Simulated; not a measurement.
# NaCd4Ni3, r2SCAN: a self-consistent calculation at fixed positions

Program: an electronic-structure code (development build), plane waves with its own PAW datasets. The cell is a known structure type with other elements put in, then strained and with its atoms displaced. It was generated, and needn't be a real material.

## Input

Lengths are in Å, energies in eV and positions fractional. Keys for the starting density, mixing and convergence are left out.

```yaml
crystal:
  lattice:
    - [2.061197, 3.530679, 0.010566]
    - [-2.164303, 3.590208, 0.029134]
    - [-0.012428, -2.31586, 10.279264]
  atoms:
    - { symbol: Na, position: [0.522893, 0.515967, 0.499759] }
    - { symbol: Cd, position: [0.055166, 0.121011, 0.297068] }
    - { symbol: Cd, position: [0.883003, 0.926834, 0.695184] }
    - { symbol: Cd, position: [0.306201, 0.298046, 0.904976] }
    - { symbol: Cd, position: [0.703955, 0.711278, 0.098945] }
    - { symbol: Ni, position: [0.28969, 0.205226, 0.665159] }
    - { symbol: Ni, position: [0.817109, 0.746432, 0.339131] }
    - { symbol: Ni, position: [0.023734, 0.996145, 0.987413] }
kpoints:
  mp_grid: { grid: [5, 5, 2], shift: [0.5, 0.0, 0.5] }
magnetization:
  spin_polarized: false
scf:
  occupations: { method: fermi_dirac }
  lower_state_search: "off"
hamiltonian:
  pseudopotentials: { kind: paw }
  xc: r2scan
basis:
  ecutwfc: 500
```

## Result

- Free energy: -52092.7183 eV per cell, -6511.5898 eV per atom (its zero depends on the PAW datasets)
- Energy extrapolated to zero smearing: -52092.6511 eV per cell
- Valence electrons: 143
- k-points at the start of the run: 25
- Spin: not polarised

Electrons near each atom are the smooth valence density's integral over a sphere (radii in Å: Na 1.40, Cd 1.40, Ni 1.38). The spheres may overlap, only waves up to 11 Å⁻¹ are summed, and the values aren't ionic charges.

| Atom | Electrons |
|---|---|
| Na 1 | 8.39 |
| Cd 2 | 18.95 |
| Cd 3 | 19.07 |
| Cd 4 | 18.92 |
| Cd 5 | 18.86 |
| Ni 6 | 17.87 |
| Ni 7 | 17.74 |
| Ni 8 | 17.60 |

Long-wave Fourier components of the smooth valence density, as its integral over the cell times exp(-iG·r), in electrons:

| h k l | d, Å | Re | Im |
|---|---|---|---|
| 0 0 1 | 10.292 | 10.0 | 0.94 |
| 0 0 2 | 5.146 | -6.77 | 1.36 |
| 0 1 0 | 3.659 | 27.8 | -1.80 |
| 0 1 -1 | 3.568 | -19.4 | -7.08 |
| 1 0 0 | 3.563 | 25.5 | 3.22 |
| 1 1 -1 | 3.531 | 28.0 | -1.92 |
| 1 0 -1 | 3.496 | -20.9 | 5.57 |
| 1 1 0 | 3.477 | -19.1 | 3.69 |
| 0 0 3 | 3.431 | 52.4 | 4.25 |
| 0 1 1 | 3.338 | 29.9 | 6.43 |
| 1 0 1 | 3.251 | 29.4 | -14.9 |
| 1 1 -2 | 3.219 | 20.1 | -8.60 |
| 0 1 -2 | 3.142 | -25.1 | 8.54 |
| 1 0 -2 | 3.105 | -25.6 | -14.2 |

This state isn't known to be the ground state.
